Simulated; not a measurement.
# Ca8S7C, r2SCAN: a self-consistent calculation at fixed positions

Program: an electronic-structure code (development build), plane waves with its own PAW datasets. The cell is a crystal's, with a point defect. It was generated, and needn't be a real material.

## Input

Lengths are in Å, energies in eV and positions fractional. Keys for the starting density, mixing and convergence are left out.

```yaml
crystal:
  lattice:
    - [0.0, 5.69098332, 5.69098332]
    - [5.69098332, 0.0, 5.69098332]
    - [5.69098332, 5.69098332, 0.0]
  atoms:
    - { symbol: Ca, position: [0.0, 0.0, 0.0] }
    - { symbol: Ca, position: [0.002423137, 0.002423137, 0.497576863] }
    - { symbol: Ca, position: [0.002423137, 0.497576863, 0.002423137] }
    - { symbol: Ca, position: [0.002423137, 0.497576863, 0.497576863] }
    - { symbol: Ca, position: [0.497576863, 0.002423137, 0.002423137] }
    - { symbol: Ca, position: [0.497576863, 0.002423137, 0.497576863] }
    - { symbol: Ca, position: [0.497576863, 0.497576863, 0.002423137] }
    - { symbol: Ca, position: [0.5, 0.5, 0.5] }
    - { symbol: S, position: [0.25, 0.25, 0.25] }
    - { symbol: S, position: [0.25, 0.25, 0.75] }
    - { symbol: S, position: [0.25, 0.75, 0.25] }
    - { symbol: S, position: [0.25, 0.75, 0.75] }
    - { symbol: S, position: [0.75, 0.25, 0.25] }
    - { symbol: S, position: [0.75, 0.25, 0.75] }
    - { symbol: S, position: [0.75, 0.75, 0.25] }
    - { symbol: C, position: [0.75, 0.75, 0.75], spin: 2.0 }
kpoints:
  mp_grid: { grid: [3, 3, 3], shift: [0.0, 0.0, 0.0] }
magnetization:
  spin_polarized: true
scf:
  occupations: { method: gaussian, width: 0.0224 }
hamiltonian:
  pseudopotentials: { kind: paw }
  xc: r2scan
basis:
  ecutwfc: 500
```

## Result

- Free energy: -21197.4938 eV per cell, -1324.8434 eV per atom (its zero depends on the PAW datasets)
- Energy extrapolated to zero smearing: -21197.4938 eV per cell
- Valence electrons: 126
- k-points at the start of the run: 14 (the crystal's symmetry wasn't imposed)
- Spin: collinear
- Total spin moment of the cell: about 2.0 μB

Electrons near each atom are the smooth valence density's integral over a sphere (radii in Å: Ca 1.40, S 1.32, C 1.06). The spheres may overlap, only waves up to 11 Å⁻¹ are summed, and the values aren't ionic charges. The spin moments are the program's own, from other spheres that don't overlap.

| Atom | Electrons | Spin moment, μB |
|---|---|---|
| Ca 1 | 8.43 | 0.00 |
| Ca 2 | 8.41 | 0.03 |
| Ca 3 | 8.41 | 0.03 |
| Ca 4 | 8.43 | -0.01 |
| Ca 5 | 8.43 | -0.01 |
| Ca 6 | 8.41 | 0.03 |
| Ca 7 | 8.41 | 0.03 |
| Ca 8 | 8.43 | 0.00 |
| S 9 | 5.45 | 0.01 |
| S 10 | 5.43 | 0.01 |
| S 11 | 5.43 | 0.01 |
| S 12 | 5.43 | 0.02 |
| S 13 | 5.43 | 0.02 |
| S 14 | 5.43 | 0.01 |
| S 15 | 5.43 | 0.01 |
| C 16 | 3.27 | 1.37 |

Long-wave Fourier components of the smooth valence density, as its integral over the cell times exp(-iG·r), in electrons:

| h k l | d, Å | Re | Im |
|---|---|---|---|
| 0 0 1 | 6.571 | 0.00 | -2.24 |
| 0 1 0 | 6.571 | 0.00 | -2.24 |
| 1 0 0 | 6.571 | 0.00 | -2.24 |
| 1 1 1 | 6.571 | 0.00 | 2.24 |
| 0 1 1 | 5.691 | 1.49 | 0.00 |
| 1 0 1 | 5.691 | 1.28 | 0.00 |
| 1 1 0 | 5.691 | 1.28 | 0.00 |
| 0 1 -1 | 4.024 | -0.77 | 0.00 |
| 1 0 -1 | 4.024 | -0.91 | 0.00 |
| 1 1 2 | 4.024 | -0.91 | 0.00 |
| 1 2 1 | 4.024 | -0.91 | 0.00 |
| 1 -1 0 | 4.024 | -0.91 | 0.00 |
| 2 1 1 | 4.024 | -0.77 | 0.00 |
| 0 1 2 | 3.432 | 0.00 | 0.58 |

This state isn't known to be the ground state.
